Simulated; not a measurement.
# P6Sn2, a composed functional: a self-consistent calculation at fixed positions

Program: an electronic-structure code (development build), plane waves with its own PAW datasets. The cell is strained, with displaced atoms. It was generated, and needn't be a real material.

## Input

Lengths are in Å, energies in eV and positions fractional. Keys for the starting density, mixing and convergence are left out.

```yaml
crystal:
  lattice:
    - [3.565742, 2.105655, 3.485986]
    - [-3.557537, 2.103649, 3.478567]
    - [0.002365, -4.208527, 3.481805]
  atoms:
    - { symbol: P, position: [0.813011, 0.26807, 0.784497] }
    - { symbol: P, position: [0.790928, 0.817915, 0.274191] }
    - { symbol: P, position: [0.217212, 0.832629, 0.820051] }
    - { symbol: P, position: [0.168106, 0.783886, 0.209029] }
    - { symbol: P, position: [0.773141, 0.198696, 0.197871] }
    - { symbol: P, position: [0.225582, 0.197356, 0.733675] }
    - { symbol: Sn, position: [0.271529, 0.262111, 0.25789] }
    - { symbol: Sn, position: [0.704252, 0.746237, 0.735005] }
kpoints:
  mp_grid: { grid: [4, 4, 4], shift: [0.0, 0.0, 0.5] }
magnetization:
  spin_polarized: false
scf:
  occupations: { method: fermi_dirac }
  lower_state_search: "off"
hamiltonian:
  pseudopotentials: { kind: paw }
  xc: { exchange: b88, correlation: lda }
basis:
  ecutwfc: 420
```

## Result

- Free energy: -16845.0098 eV per cell, -2105.6262 eV per atom (its zero depends on the PAW datasets)
- Energy extrapolated to zero smearing: -16844.9726 eV per cell
- Valence electrons: 58
- k-points at the start of the run: 32
- Spin: not polarised

Electrons near each atom are the smooth valence density's integral over a sphere (radii in Å: P 1.39, Sn 1.40). The spheres may overlap, only waves up to 11 Å⁻¹ are summed, and the values aren't ionic charges.

| Atom | Electrons |
|---|---|
| P 1 | 4.76 |
| P 2 | 5.20 |
| P 3 | 5.15 |
| P 4 | 5.08 |
| P 5 | 4.93 |
| P 6 | 5.06 |
| Sn 7 | 12.31 |
| Sn 8 | 12.36 |

Long-wave Fourier components of the smooth valence density, as its integral over the cell times exp(-iG·r), in electrons:

| h k l | d, Å | Re | Im |
|---|---|---|---|
| 0 0 1 | 5.403 | 1.87 | -0.14 |
| 1 0 0 | 5.340 | 1.13 | -0.22 |
| 0 1 0 | 5.329 | 4.81 | -0.44 |
| 1 1 0 | 4.025 | -13.3 | -1.36 |
| 1 0 1 | 3.999 | -12.6 | -2.77 |
| 0 1 1 | 3.992 | -13.3 | -0.42 |
| 1 0 -1 | 3.624 | 14.2 | 0.95 |
| 0 1 -1 | 3.623 | 14.2 | -0.14 |
| 1 -1 0 | 3.562 | 14.9 | 0.38 |
| 1 1 1 | 3.482 | 14.4 | -0.56 |
| 1 1 -1 | 3.022 | -4.92 | 0.12 |
| 1 -1 1 | 2.974 | -5.12 | -1.01 |
| 1 -1 -1 | 2.973 | -1.60 | -0.24 |
| 0 0 2 | 2.701 | -22.3 | -0.38 |

This state isn't known to be the ground state.
